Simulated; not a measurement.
# Ni5AlP4, r2SCAN: a self-consistent calculation at fixed positions

Program: an electronic-structure code (development build), plane waves with its own PAW datasets. The cell is a crystal's, with a point defect. It was generated, and needn't be a real material.

## Input

Lengths are in Å, energies in eV and positions fractional. Keys for the starting density, mixing and convergence are left out.

```yaml
crystal:
  lattice:
    - [3.340874, 5.759426, 0.032555]
    - [-3.335168, 5.756132, -0.019573]
    - [0.026659, 0.003833, 3.402048]
  atoms:
    - { symbol: Ni, position: [0.522014, 0.941877, 0.995396] }
    - { symbol: Ni, position: [0.921986, 0.52986, 0.028018] }
    - { symbol: Ni, position: [0.562752, 0.52066, 0.007767] }
    - { symbol: Ni, position: [0.625171, 0.171127, 0.486435] }
    - { symbol: Ni, position: [0.211154, 0.19743, 0.473513] }
    - { symbol: Al, position: [0.017426, 0.997368, 2.4e-05] }
    - { symbol: P, position: [0.819077, 0.36361, 0.487107] }
    - { symbol: P, position: [0.371589, 0.812332, 0.519138] }
    - { symbol: P, position: [0.814781, 0.825434, 0.495866] }
    - { symbol: P, position: [0.335884, 0.317206, 0.009979] }
kpoints:
  mp_grid: { grid: [3, 3, 5], shift: [0.0, 0.0, 0.5] }
magnetization:
  spin_polarized: false
scf:
  occupations: { method: methfessel_paxton, width: 0.0979 }
  lower_state_search: "off"
hamiltonian:
  pseudopotentials: { kind: paw }
  xc: r2scan
basis:
  ecutwfc: 500
```

## Result

- Free energy: -32806.3614 eV per cell, -3280.6361 eV per atom (its zero depends on the PAW datasets)
- Energy extrapolated to zero smearing: -32806.3605 eV per cell
- Valence electrons: 113
- k-points at the start of the run: 23
- Spin: not polarised

Electrons near each atom are the smooth valence density's integral over a sphere (radii in Å: Ni 1.38, Al 1.40, P 1.39). The spheres may overlap, only waves up to 11 Å⁻¹ are summed, and the values aren't ionic charges.

| Atom | Electrons |
|---|---|
| Ni 1 | 18.25 |
| Ni 2 | 18.02 |
| Ni 3 | 18.03 |
| Ni 4 | 18.35 |
| Ni 5 | 18.35 |
| Al 6 | 1.93 |
| P 7 | 5.17 |
| P 8 | 4.80 |
| P 9 | 5.02 |
| P 10 | 5.13 |

Long-wave Fourier components of the smooth valence density, as its integral over the cell times exp(-iG·r), in electrons:

| h k l | d, Å | Re | Im |
|---|---|---|---|
| 1 0 0 | 5.778 | -24.3 | 12.8 |
| 0 1 0 | 5.773 | -2.96 | -18.5 |
| 1 1 0 | 5.758 | -26.3 | -11.1 |
| 0 0 1 | 3.402 | 10.7 | -6.57 |
| 1 -1 0 | 3.338 | -8.48 | -11.1 |
| 2 1 0 | 3.329 | -26.6 | 5.58 |
| 1 2 0 | 3.326 | -5.49 | 14.7 |
| 1 0 1 | 2.950 | -8.41 | 11.6 |
| 0 1 -1 | 2.947 | -22.1 | 27.9 |
| 1 1 1 | 2.932 | -8.66 | -13.4 |
| 1 1 -1 | 2.926 | -6.87 | -19.3 |
| 0 1 1 | 2.915 | -28.2 | 32.4 |
| 1 0 -1 | 2.913 | -8.74 | 15.2 |
| 2 0 0 | 2.889 | 15.1 | -16.4 |

This state isn't known to be the ground state.
